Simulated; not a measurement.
# P8Ag8, r2SCAN: a self-consistent calculation at fixed positions

Program: an electronic-structure code (development build), plane waves with its own PAW datasets. The cell is a known structure type with other elements put in, at an estimated volume. It was generated, and needn't be a real material.

## Input

Lengths are in Å, energies in eV and positions fractional. Keys for the starting density, mixing and convergence are left out.

```yaml
crystal:
  lattice:
    - [5.760469, 0.0, 0.0]
    - [0.0, 7.387445, 0.0]
    - [0.0, 0.0, 7.673585]
  atoms:
    - { symbol: P, position: [0.1382, 0.07269, 0.10084] }
    - { symbol: P, position: [0.3618, 0.92731, 0.60084] }
    - { symbol: P, position: [0.6382, 0.42731, 0.89916] }
    - { symbol: P, position: [0.8618, 0.57269, 0.39916] }
    - { symbol: P, position: [0.8618, 0.92731, 0.89916] }
    - { symbol: P, position: [0.6382, 0.07269, 0.39916] }
    - { symbol: P, position: [0.3618, 0.57269, 0.10084] }
    - { symbol: P, position: [0.1382, 0.42731, 0.60084] }
    - { symbol: Ag, position: [0.54145, 0.62021, 0.63546] }
    - { symbol: Ag, position: [0.95855, 0.37979, 0.13546] }
    - { symbol: Ag, position: [0.04145, 0.87979, 0.36454] }
    - { symbol: Ag, position: [0.45855, 0.12021, 0.86454] }
    - { symbol: Ag, position: [0.45855, 0.37979, 0.36454] }
    - { symbol: Ag, position: [0.04145, 0.62021, 0.86454] }
    - { symbol: Ag, position: [0.95855, 0.12021, 0.63546] }
    - { symbol: Ag, position: [0.54145, 0.87979, 0.13546] }
kpoints:
  mp_grid: { grid: [3, 3, 3], shift: [0.5, 0.5, 0.0] }
magnetization:
  spin_polarized: false
scf:
  occupations: { method: gaussian, width: 0.1905 }
  lower_state_search: "off"
hamiltonian:
  pseudopotentials: { kind: paw }
  xc: r2scan
basis:
  ecutwfc: 500
```

## Result

- Free energy: -66899.2700 eV per cell, -4181.2044 eV per atom (its zero depends on the PAW datasets)
- Energy extrapolated to zero smearing: -66899.1916 eV per cell
- Valence electrons: 192
- k-points at the start of the run: 8
- Spin: not polarised

Electrons near each atom are the smooth valence density's integral over a sphere (radii in Å: P 1.39, Ag 1.40). The spheres may overlap, only waves up to 11 Å⁻¹ are summed, and the values aren't ionic charges.

| Atom | Electrons |
|---|---|
| P 1 | 4.36 |
| P 2 | 4.36 |
| P 3 | 4.36 |
| P 4 | 4.36 |
| P 5 | 4.36 |
| P 6 | 4.36 |
| P 7 | 4.36 |
| P 8 | 4.36 |
| Ag 9 | 18.09 |
| Ag 10 | 18.09 |
| Ag 11 | 18.09 |
| Ag 12 | 18.09 |
| Ag 13 | 18.09 |
| Ag 14 | 18.09 |
| Ag 15 | 18.09 |
| Ag 16 | 18.09 |

Long-wave Fourier components of the smooth valence density, as its integral over the cell times exp(-iG·r), in electrons:

| h k l | d, Å | Re | Im |
|---|---|---|---|
| 1 1 1 | 3.909 | -44.5 | 0.00 |
| 1 1 -1 | 3.909 | -44.5 | 0.00 |
| 1 -1 1 | 3.909 | -44.5 | 0.00 |
| 1 -1 -1 | 3.909 | -44.5 | 0.00 |
| 0 0 2 | 3.837 | -8.88 | 0.00 |
| 0 2 0 | 3.694 | 19.0 | 0.00 |
| 0 2 1 | 3.328 | 73.2 | 0.00 |
| 0 2 -1 | 3.328 | -73.2 | 0.00 |
| 1 0 2 | 3.193 | 15.5 | 0.00 |
| 1 0 -2 | 3.193 | -15.5 | 0.00 |
| 1 1 2 | 2.931 | -68.7 | 0.00 |
| 1 1 -2 | 2.931 | 68.7 | 0.00 |
| 1 -1 2 | 2.931 | 68.7 | 0.00 |
| 1 -1 -2 | 2.931 | -68.7 | 0.00 |

This state isn't known to be the ground state.
